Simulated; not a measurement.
# P4PdK2, PBE with spin-orbit coupling: a self-consistent calculation at fixed positions

Program: an electronic-structure code (development build), plane waves with its own PAW datasets. The cell is a known structure type with other elements put in, then strained and with its atoms displaced. It was generated, and needn't be a real material.

## Input

Lengths are in Å, energies in eV and positions fractional. Keys for the starting density, mixing and convergence are left out.

```yaml
crystal:
  lattice:
    - [6.78535, 0.06686, 0.078317]
    - [0.06686, 7.052758, -0.04248]
    - [0.045549, -0.024706, 3.873182]
  atoms:
    - { symbol: P, position: [0.23213, 0.249792, 0.010572] }
    - { symbol: P, position: [0.762868, 0.231184, 0.03061] }
    - { symbol: P, position: [0.762862, 0.779514, 0.010773] }
    - { symbol: P, position: [0.231482, 0.744019, 0.961475] }
    - { symbol: Pd, position: [0.002903, 0.99017, 0.007695], spin: 1, spin_axis: [0.01176, -0.00638, 0.99991] }
    - { symbol: K, position: [0.50633, 0.00735, 0.503169] }
    - { symbol: K, position: [0.003118, 0.486527, 0.500892] }
kpoints:
  mp_grid: { grid: [3, 3, 5], shift: [0.0, 0.5, 0.0] }
magnetization:
  noncollinear: true
  spin_orbit: true
scf:
  occupations: { method: fermi_dirac }
hamiltonian:
  pseudopotentials: { kind: paw_fr }
  xc: pbe
basis:
  ecutwfc: 420
```

## Result

- Free energy: -13069.4615 eV per cell, -1867.0659 eV per atom (its zero depends on the PAW datasets)
- Energy extrapolated to zero smearing: -13069.3624 eV per cell
- Valence electrons: 56
- k-points at the start of the run: 45
- Spin: spinor wavefunctions, with every site's spin moment under 0.01 μB

Electrons near each atom are the smooth valence density's integral over a sphere (radii in Å: P 1.39, Pd 1.40, K 1.40). The spheres may overlap, only waves up to 11 Å⁻¹ are summed, and the values aren't ionic charges.

| Atom | Electrons |
|---|---|
| P 1 | 4.10 |
| P 2 | 4.17 |
| P 3 | 4.26 |
| P 4 | 4.15 |
| Pd 5 | 17.58 |
| K 6 | 7.94 |
| K 7 | 7.95 |

Long-wave Fourier components of the smooth valence density, as its integral over the cell times exp(-iG·r), in electrons:

| h k l | d, Å | Re | Im |
|---|---|---|---|
| 0 1 0 | 7.051 | 17.6 | -0.07 |
| 1 0 0 | 6.783 | 18.0 | -0.13 |
| 1 1 0 | 4.937 | 1.37 | 1.97 |
| 1 -1 0 | 4.841 | 1.31 | 0.61 |
| 0 0 1 | 3.872 | 11.7 | -0.73 |
| 0 2 0 | 3.526 | 15.2 | 2.18 |
| 0 1 -1 | 3.413 | 14.1 | 2.10 |
| 1 0 1 | 3.397 | 14.3 | -0.99 |
| 2 0 0 | 3.392 | 15.2 | -1.42 |
| 0 1 1 | 3.376 | 12.2 | 0.84 |
| 1 0 -1 | 3.329 | 12.3 | 0.40 |
| 1 2 0 | 3.154 | 10.8 | 2.92 |
| 1 -2 0 | 3.104 | 11.3 | -2.86 |
| 2 1 0 | 3.080 | 11.3 | -0.40 |

This state isn't known to be the ground state.
